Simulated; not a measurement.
# Cl16Cs4Au4, LDA: a self-consistent calculation at fixed positions

Program: an electronic-structure code (development build), plane waves with its own PAW datasets. The cell is a crystal's, with a point defect. It was generated, and needn't be a real material.

## Input

Lengths are in Å, energies in eV and positions fractional. Keys for the starting density, mixing and convergence are left out.

```yaml
crystal:
  lattice:
    - [1.723594, 8.747513, 6.018367]
    - [1.336993, -2.807401, 5.946387]
    - [10.004499, 0.319657, 0.086688]
  atoms:
    - { symbol: Cl, position: [0.164816, 0.875434, 0.152176] }
    - { symbol: Cl, position: [0.650121, 0.391803, 0.139774] }
    - { symbol: Cl, position: [0.376685, 0.585566, 0.355207] }
    - { symbol: Cl, position: [0.867974, 0.118485, 0.361557] }
    - { symbol: Cl, position: [0.351319, 0.643041, 0.840947] }
    - { symbol: Cl, position: [0.836374, 0.137486, 0.858492] }
    - { symbol: Cl, position: [0.104216, 0.930203, 0.652105] }
    - { symbol: Cl, position: [0.603991, 0.418558, 0.653001] }
    - { symbol: Cs, position: [0.356607, 0.134811, 0.759252] }
    - { symbol: Cs, position: [0.870176, 0.640522, 0.747549] }
    - { symbol: Cs, position: [0.136343, 0.353031, 0.244353] }
    - { symbol: Cs, position: [0.639366, 0.861924, 0.248332] }
    - { symbol: Cl, position: [0.069355, 0.29622, 0.934526] }
    - { symbol: Cl, position: [0.576065, 0.782838, 0.939839] }
    - { symbol: Au, position: [0.145275, 0.473772, 0.588507] }
    - { symbol: Cl, position: [0.635869, 0.976752, 0.571804] }
    - { symbol: Cl, position: [0.417399, 0.203066, 0.061221] }
    - { symbol: Cl, position: [0.920878, 0.710549, 0.054824] }
    - { symbol: Cl, position: [0.35193, 0.042561, 0.423896] }
    - { symbol: Cl, position: [0.838135, 0.529176, 0.415116] }
    - { symbol: Au, position: [0.00256, 0.001921, 0.003486] }
    - { symbol: Cl, position: [0.502605, 0.504018, 0.00891] }
    - { symbol: Au, position: [0.241618, 0.762344, 0.497005] }
    - { symbol: Au, position: [0.745004, 0.213934, 0.514193] }
kpoints:
  mp_grid: { grid: [2, 3, 2], shift: [0.0, 0.5, 0.0] }
magnetization:
  spin_polarized: false
scf:
  occupations: { method: cold, width: 0.0443 }
  lower_state_search: "off"
hamiltonian:
  pseudopotentials: { kind: paw }
  xc: lda
total_charge: -2
basis:
  ecutwfc: 420
```

## Result

- Free energy: -90188.3931 eV per cell, -3757.8497 eV per atom (its zero depends on the PAW datasets)
- Energy extrapolated to zero smearing: -90188.3896 eV per cell
- Valence electrons: 226
- k-points at the start of the run: 8
- Spin: not polarised

Electrons near each atom are the smooth valence density's integral over a sphere (radii in Å: Cl 1.28, Cs 1.40, Au 1.40). The spheres may overlap, only waves up to 11 Å⁻¹ are summed, and the values aren't ionic charges.

| Atom | Electrons |
|---|---|
| Cl 1 | 6.18 |
| Cl 2 | 6.19 |
| Cl 3 | 6.32 |
| Cl 4 | 6.77 |
| Cl 5 | 6.13 |
| Cl 6 | 6.18 |
| Cl 7 | 6.26 |
| Cl 8 | 6.25 |
| Cs 9 | 6.71 |
| Cs 10 | 6.71 |
| Cs 11 | 6.70 |
| Cs 12 | 6.70 |
| Cl 13 | 6.37 |
| Cl 14 | 6.23 |
| Au 15 | 17.95 |
| Cl 16 | 6.47 |
| Cl 17 | 6.17 |
| Cl 18 | 6.33 |
| Cl 19 | 6.25 |
| Cl 20 | 6.19 |
| Au 21 | 18.15 |
| Cl 22 | 6.29 |
| Au 23 | 18.34 |
| Au 24 | 18.68 |

Long-wave Fourier components of the smooth valence density, as its integral over the cell times exp(-iG·r), in electrons:

| h k l | d, Å | Re | Im |
|---|---|---|---|
| 1 0 0 | 10.429 | 17.8 | -9.31 |
| 0 0 1 | 9.694 | -19.1 | 7.67 |
| 1 0 1 | 7.747 | 9.30 | 11.8 |
| 1 0 -1 | 6.592 | 1.86 | 2.99 |
| 0 1 0 | 6.503 | 4.60 | -2.66 |
| 1 1 0 | 5.951 | 33.7 | 7.42 |
| 0 1 1 | 5.862 | 16.7 | -3.38 |
| 1 1 1 | 5.725 | -9.75 | -14.6 |
| 2 0 0 | 5.215 | -16.5 | -12.8 |
| 1 -1 0 | 5.167 | -14.4 | 9.79 |
| 0 1 -1 | 5.033 | 12.2 | 6.93 |
| 2 0 1 | 4.935 | 64.2 | 11.8 |
| 0 0 2 | 4.847 | 48.1 | -11.8 |
| 1 0 2 | 4.693 | 6.91 | -7.14 |

This state isn't known to be the ground state.
